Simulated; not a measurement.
# Hg6TiEr, PBE: a self-consistent calculation at fixed positions

Program: an electronic-structure code (development build), plane waves with its own PAW datasets. The cell is a crystal's, with a point defect. It was generated, and needn't be a real material.

## Input

Lengths are in Å, energies in eV and positions fractional. Keys for the starting density, mixing and convergence are left out.

```yaml
crystal:
  lattice:
    - [6.263879, -0.029319, 0.022493]
    - [-3.157331, 5.424752, -0.019921]
    - [0.016818, -0.007489, 4.695505]
  atoms:
    - { symbol: Hg, position: [0.820427, 0.648124, 0.25484] }
    - { symbol: Hg, position: [0.166045, 0.812719, 0.75763] }
    - { symbol: Hg, position: [0.337979, 0.15321, 0.239555] }
    - { symbol: Hg, position: [0.148884, 0.333174, 0.715691] }
    - { symbol: Hg, position: [0.82514, 0.158215, 0.242534] }
    - { symbol: Hg, position: [0.676644, 0.838454, 0.766844] }
    - { symbol: Ti, position: [0.302263, 0.651361, 0.229708] }
    - { symbol: Er, position: [0.659736, 0.326879, 0.74221] }
kpoints:
  mp_grid: { grid: [4, 4, 4], shift: [0.0, 0.0, 0.0] }
magnetization:
  spin_polarized: false
scf:
  occupations: { method: fermi_dirac }
  lower_state_search: "off"
hamiltonian:
  pseudopotentials: { kind: paw }
  xc: pbe
basis:
  ecutwfc: 420
```

## Result

- Free energy: -97466.4829 eV per cell, -12183.3104 eV per atom (its zero depends on the PAW datasets)
- Energy extrapolated to zero smearing: -97466.1417 eV per cell
- Valence electrons: 154
- k-points at the start of the run: 36
- Spin: not polarised

Electrons near each atom are the smooth valence density's integral over a sphere (radii in Å: Hg 1.40, Ti 1.40, Er 1.40). The spheres may overlap, only waves up to 11 Å⁻¹ are summed, and the values aren't ionic charges.

| Atom | Electrons |
|---|---|
| Hg 1 | 18.74 |
| Hg 2 | 18.76 |
| Hg 3 | 18.73 |
| Hg 4 | 18.74 |
| Hg 5 | 18.76 |
| Hg 6 | 18.72 |
| Ti 7 | 10.67 |
| Er 8 | 20.19 |

Long-wave Fourier components of the smooth valence density, as its integral over the cell times exp(-iG·r), in electrons:

| h k l | d, Å | Re | Im |
|---|---|---|---|
| 1 -1 0 | 5.443 | -3.47 | -7.67 |
| 0 1 0 | 5.410 | 1.28 | -7.76 |
| 1 0 0 | 5.399 | 3.83 | 9.36 |
| 0 0 1 | 4.695 | 0.69 | 8.21 |
| 1 -1 1 | 3.569 | -7.31 | -4.42 |
| 0 1 -1 | 3.552 | 7.77 | 8.48 |
| 1 0 1 | 3.551 | 0.44 | -1.08 |
| 1 -1 -1 | 3.542 | 4.82 | 3.62 |
| 0 1 1 | 3.541 | -0.84 | 0.32 |
| 1 0 -1 | 3.535 | -5.24 | 2.93 |
| 1 -2 0 | 3.138 | -3.10 | 1.46 |
| 2 -1 0 | 3.132 | -3.86 | 10.3 |
| 1 1 0 | 3.113 | -3.60 | 2.98 |
| 2 -2 0 | 2.721 | -44.8 | 7.39 |

This state isn't known to be the ground state.
